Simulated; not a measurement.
# Ge2Ni2Pr, a composed functional: a self-consistent calculation at fixed positions

Program: an electronic-structure code (development build), plane waves with its own PAW datasets. The cell is strained, with displaced atoms. It was generated, and needn't be a real material.

## Input

Lengths are in Å, energies in eV and positions fractional. Keys for the starting density, mixing and convergence are left out.

```yaml
crystal:
  lattice:
    - [-0.031818, 4.238924, -0.042766]
    - [4.12702, -0.031818, -0.055822]
    - [2.114034, 2.154448, -4.999974]
  atoms:
    - { symbol: Ge, position: [0.410394, 0.358592, 0.249078] }
    - { symbol: Ge, position: [0.636064, 0.610499, 0.761475] }
    - { symbol: Ni, position: [0.234845, 0.705104, 0.488991] }
    - { symbol: Ni, position: [0.773056, 0.244981, 0.465513] }
    - { symbol: Pr, position: [0.012742, 0.925707, 0.032255] }
kpoints:
  mp_grid: { grid: [5, 5, 4], shift: [0.5, 0.5, 0.0] }
magnetization:
  spin_polarized: false
scf:
  occupations: { method: fermi_dirac, width: 0.0119 }
  lower_state_search: "off"
hamiltonian:
  pseudopotentials: { kind: paw }
  xc: { exchange: { rpw86: 0.61, slater: 0.39 }, correlation: pbesol }
basis:
  ecutwfc: 420
```

## Result

- Free energy: -27084.3100 eV per cell, -5416.8620 eV per atom (its zero depends on the PAW datasets)
- Energy extrapolated to zero smearing: -27084.3074 eV per cell
- Valence electrons: 77
- k-points at the start of the run: 51
- Spin: not polarised

Electrons near each atom are the smooth valence density's integral over a sphere (radii in Å: Ge 1.40, Ni 1.38, Pr 1.40). The spheres may overlap, only waves up to 11 Å⁻¹ are summed, and the values aren't ionic charges.

| Atom | Electrons |
|---|---|
| Ge 1 | 13.39 |
| Ge 2 | 13.16 |
| Ni 3 | 17.75 |
| Ni 4 | 17.77 |
| Pr 5 | 10.40 |

Long-wave Fourier components of the smooth valence density, as its integral over the cell times exp(-iG·r), in electrons:

| h k l | d, Å | Re | Im |
|---|---|---|---|
| 0 0 1 | 4.949 | -21.9 | -6.49 |
| 1 0 1 | 3.925 | -8.85 | 0.36 |
| 1 0 0 | 3.867 | -5.37 | 1.74 |
| 0 1 1 | 3.845 | -7.44 | 1.40 |
| 0 1 0 | 3.772 | -12.4 | 1.27 |
| 1 -1 0 | 2.979 | -3.44 | -2.58 |
| 1 1 1 | 2.933 | -1.32 | -7.85 |
| 1 0 2 | 2.630 | 15.6 | -4.95 |
| 0 1 2 | 2.611 | 16.4 | 0.87 |
| 1 0 -1 | 2.578 | 10.4 | 0.12 |
| 1 1 2 | 2.561 | 27.1 | 10.0 |
| 1 -1 -1 | 2.558 | 29.7 | -9.81 |
| 1 -1 1 | 2.547 | 27.2 | -3.59 |
| 0 1 -1 | 2.543 | 20.0 | 4.22 |

This state isn't known to be the ground state.
